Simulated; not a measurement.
# V2O4Cu2, PBE +U: a self-consistent calculation at fixed positions

Program: an electronic-structure code (development build), plane waves with its own PAW datasets. The cell is a known structure type with other elements put in, at an estimated volume. It was generated, and needn't be a real material.

## Input

Lengths are in Å, energies in eV and positions fractional. Keys for the starting density, mixing and convergence are left out.

```yaml
crystal:
  lattice:
    - [0.0, 3.5839064, 5.85260437]
    - [-1.55188065, 2.68793231, 0.0]
    - [3.1037613, 1.79195823, -5.85260437]
  atoms:
    - { symbol: V, position: [0.0, 0.0, 0.5], spin: 2.0 }
    - { symbol: V, position: [0.5, 0.0, 0.0], spin: -2.0 }
    - { symbol: O, position: [0.208, 0.792, 0.896] }
    - { symbol: O, position: [0.708, 0.792, 0.396] }
    - { symbol: O, position: [0.292, 0.208, 0.604] }
    - { symbol: O, position: [0.792, 0.208, 0.104] }
    - { symbol: Cu, position: [0.0, 0.0, 0.0], spin: 1.0 }
    - { symbol: Cu, position: [0.5, 0.0, 0.5], spin: -1.0 }
kpoints:
  mp_grid: { grid: [4, 7, 4], shift: [0.0, 0.5, 0.5] }
magnetization:
  spin_polarized: true
scf:
  occupations: { method: fermi_dirac }
hamiltonian:
  pseudopotentials: { kind: paw }
  xc: pbe
  hubbard:
    projectors: all-electron-ortho-atomic
    sites:
      - { species: Cu, l: d, u: 6.33, j: 0.73 }
      - { species: V, l: d, u: 2.95, j: 0.63 }
basis:
  ecutwfc: 420
```

## Result

- Free energy: -21343.0271 eV per cell, -2667.8784 eV per atom (its zero depends on the PAW datasets)
- Energy extrapolated to zero smearing: -21343.0268 eV per cell
- Valence electrons: 88
- k-points at the start of the run: 56
- Spin: collinear
- Total spin moment of the cell: about 0.0 μB

Electrons near each atom are the smooth valence density's integral over a sphere (radii in Å: V 1.40, O 0.95, Cu 1.40). The spheres may overlap, only waves up to 11 Å⁻¹ are summed, and the values aren't ionic charges. The spin moments are the program's own, from other spheres that don't overlap.

| Atom | Electrons | Spin moment, μB |
|---|---|---|
| V 1 | 12.26 | 1.57 |
| V 2 | 12.26 | -1.57 |
| O 3 | 5.72 | 0.01 |
| O 4 | 5.72 | -0.01 |
| O 5 | 5.72 | -0.01 |
| O 6 | 5.72 | 0.01 |
| Cu 7 | 19.07 | 0.01 |
| Cu 8 | 19.07 | -0.01 |

Long-wave Fourier components of the smooth valence density, as its integral over the cell times exp(-iG·r), in electrons:

| h k l | d, Å | Re | Im |
|---|---|---|---|
| 1 0 -1 | 5.853 | 4.21 | 0.00 |
| 2 0 -2 | 2.926 | 32.5 | 0.00 |
| 1 0 1 | 2.657 | 25.3 | 0.00 |
| 1 1 -1 | 2.657 | 25.4 | 0.00 |
| 1 1 1 | 2.657 | 25.4 | 0.00 |
| 0 0 2 | 2.570 | 45.8 | 0.00 |
| 0 1 0 | 2.570 | 45.8 | 0.00 |
| 2 1 0 | 2.570 | 45.8 | 0.00 |
| 2 0 0 | 2.292 | 26.2 | 0.00 |
| 2 1 -2 | 2.292 | 26.1 | 0.00 |
| 0 1 2 | 2.292 | 26.1 | 0.00 |
| 1 0 -3 | 2.134 | -1.26 | 0.00 |
| 1 -1 -1 | 2.134 | -1.33 | 0.00 |
| 3 1 -1 | 2.134 | -1.33 | 0.00 |

This state isn't known to be the ground state.
